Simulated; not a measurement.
# Ca2Ti2O6, r2SCAN +U: a self-consistent calculation at fixed positions

Program: an electronic-structure code (development build), plane waves with its own PAW datasets. The cell matches entry 1011210 of the Crystallography Open Database, at 0.999 times its volume per atom.

## Input

Lengths are in Å, energies in eV and positions fractional. Keys for the starting density, mixing and convergence are left out.

```yaml
crystal:
  lattice:
    - [2.6496968, 2.68168107, 0.0]
    - [5.29939359, -5.36336213, 0.0]
    - [0.0, 0.0, -3.77514327]
  atoms:
    - { symbol: Ca, position: [0.5, 0.25, 0.0] }
    - { symbol: Ca, position: [0.5, 0.75, 0.0] }
    - { symbol: Ti, position: [0.0, 0.0, 0.5] }
    - { symbol: Ti, position: [0.0, 0.5, 0.5] }
    - { symbol: O, position: [0.0, 0.0, 0.0] }
    - { symbol: O, position: [0.0, 0.5, 0.0] }
    - { symbol: O, position: [0.5, 0.0, 0.5] }
    - { symbol: O, position: [0.5, 0.5, 0.5] }
    - { symbol: O, position: [0.0, 0.25, 0.5] }
    - { symbol: O, position: [0.0, 0.75, 0.5] }
kpoints:
  mp_grid: { grid: [5, 3, 5], shift: [0.0, 0.0, 0.0] }
magnetization:
  spin_polarized: false
scf:
  occupations: { method: fermi_dirac }
hamiltonian:
  pseudopotentials: { kind: paw }
  xc: r2scan
  hubbard:
    projectors: all-electron-ortho-atomic
    sites: [{ species: Ti, l: d, u_eff: 2.65 }]
basis:
  ecutwfc: 500
```

## Result

- Free energy: -12076.9032 eV per cell, -1207.6903 eV per atom (its zero depends on the PAW datasets)
- Energy extrapolated to zero smearing: -12076.9032 eV per cell
- Valence electrons: 80
- k-points at the start of the run: 24
- Spin: not polarised

Electrons near each atom are the smooth valence density's integral over a sphere (radii in Å: Ca 1.40, Ti 1.40, O 0.95). The spheres may overlap, only waves up to 11 Å⁻¹ are summed, and the values aren't ionic charges.

| Atom | Electrons |
|---|---|
| Ca 1 | 8.39 |
| Ca 2 | 8.39 |
| Ti 3 | 12.68 |
| Ti 4 | 12.68 |
| O 5 | 5.86 |
| O 6 | 5.86 |
| O 7 | 5.86 |
| O 8 | 5.86 |
| O 9 | 5.86 |
| O 10 | 5.86 |

Eigenvalues of the Hubbard occupation matrices (for one spin):

- Ti 3 3d: 0.17 0.17 0.17 0.30 0.30
- Ti 4 3d: 0.17 0.17 0.17 0.30 0.30

Long-wave Fourier components of the smooth valence density, as the integral over the cell of the density times exp(-iG·r), in electrons:

| h k l | d, Å | Re | Im |
|---|---|---|---|
| 0 0 1 | 3.775 | -13.6 | 0.00 |
| 1 0 0 | 3.770 | 13.6 | 0.00 |
| 0 2 0 | 3.770 | 13.6 | 0.00 |
| 1 -2 0 | 2.682 | 14.6 | 0.00 |
| 1 0 1 | 2.667 | -14.6 | 0.00 |
| 1 0 -1 | 2.667 | -14.6 | 0.00 |
| 0 2 1 | 2.667 | -14.6 | 0.00 |
| 0 2 -1 | 2.667 | -14.6 | 0.00 |
| 1 2 0 | 2.650 | 14.5 | 0.00 |
| 1 -2 1 | 2.186 | 18.3 | 0.00 |
| 1 -2 -1 | 2.186 | 18.3 | 0.00 |
| 1 2 1 | 2.169 | 18.1 | 0.00 |
| 1 2 -1 | 2.169 | 18.1 | 0.00 |
| 0 0 2 | 1.888 | 32.3 | 0.00 |

This state isn't known to be the ground state.
